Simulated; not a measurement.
# Sc2O2Cl2, r2SCAN: a self-consistent calculation at fixed positions

Program: an electronic-structure code (development build), plane waves with its own PAW datasets. The cell is a known structure type with other elements put in, then strained and with its atoms displaced. It was generated, and needn't be a real material.

## Input

Lengths are in Å, energies in eV and positions fractional. Keys for the starting density, mixing and convergence are left out.

```yaml
crystal:
  lattice:
    - [4.010629, -0.003605, -0.003579]
    - [-0.007642, 8.498017, -0.010286]
    - [-0.00315, -0.00427, 3.543653]
  atoms:
    - { symbol: Sc, position: [0.993903, 0.093098, 0.485242] }
    - { symbol: Sc, position: [0.496519, 0.906433, 0.999742] }
    - { symbol: O, position: [0.009902, 0.919315, 0.988983] }
    - { symbol: O, position: [0.486393, 0.083281, 0.518417] }
    - { symbol: Cl, position: [0.987263, 0.306072, 0.993711] }
    - { symbol: Cl, position: [0.484041, 0.697431, 0.490693] }
kpoints:
  mp_grid: { grid: [5, 2, 5], shift: [0.0, 0.0, 0.0] }
magnetization:
  spin_polarized: false
scf:
  occupations: { method: fermi_dirac }
  lower_state_search: "off"
hamiltonian:
  pseudopotentials: { kind: paw }
  xc: r2scan
basis:
  ecutwfc: 500
```

## Result

- Free energy: -7598.5672 eV per cell, -1266.4279 eV per atom (its zero depends on the PAW datasets)
- Energy extrapolated to zero smearing: -7598.5672 eV per cell
- Valence electrons: 48
- k-points at the start of the run: 26
- Spin: not polarised

Electrons near each atom are the smooth valence density's integral over a sphere (radii in Å: Sc 1.40, O 0.95, Cl 1.28). The spheres may overlap, only waves up to 11 Å⁻¹ are summed, and the values aren't ionic charges.

| Atom | Electrons |
|---|---|
| Sc 1 | 9.87 |
| Sc 2 | 9.89 |
| O 3 | 5.76 |
| O 4 | 5.76 |
| Cl 5 | 6.24 |
| Cl 6 | 6.25 |

Long-wave Fourier components of the smooth valence density, as its integral over the cell times exp(-iG·r), in electrons:

| h k l | d, Å | Re | Im |
|---|---|---|---|
| 0 1 0 | 8.498 | 22.3 | -0.02 |
| 0 2 0 | 4.249 | 3.69 | 0.11 |
| 1 0 0 | 4.011 | 0.01 | -0.76 |
| 1 -1 0 | 3.630 | -0.96 | 10.7 |
| 1 1 0 | 3.624 | 0.88 | -11.7 |
| 0 0 1 | 3.544 | 0.06 | 0.20 |
| 0 1 -1 | 3.273 | -0.15 | 4.27 |
| 0 1 1 | 3.268 | 0.12 | 4.86 |
| 1 -2 0 | 2.919 | 0.36 | -0.67 |
| 1 2 0 | 2.914 | 0.14 | 0.16 |
| 0 3 0 | 2.833 | 3.44 | -0.20 |
| 0 2 -1 | 2.725 | 0.69 | 21.3 |
| 0 2 1 | 2.718 | -0.31 | 21.8 |
| 1 0 -1 | 2.658 | 2.80 | 0.71 |

This state isn't known to be the ground state.
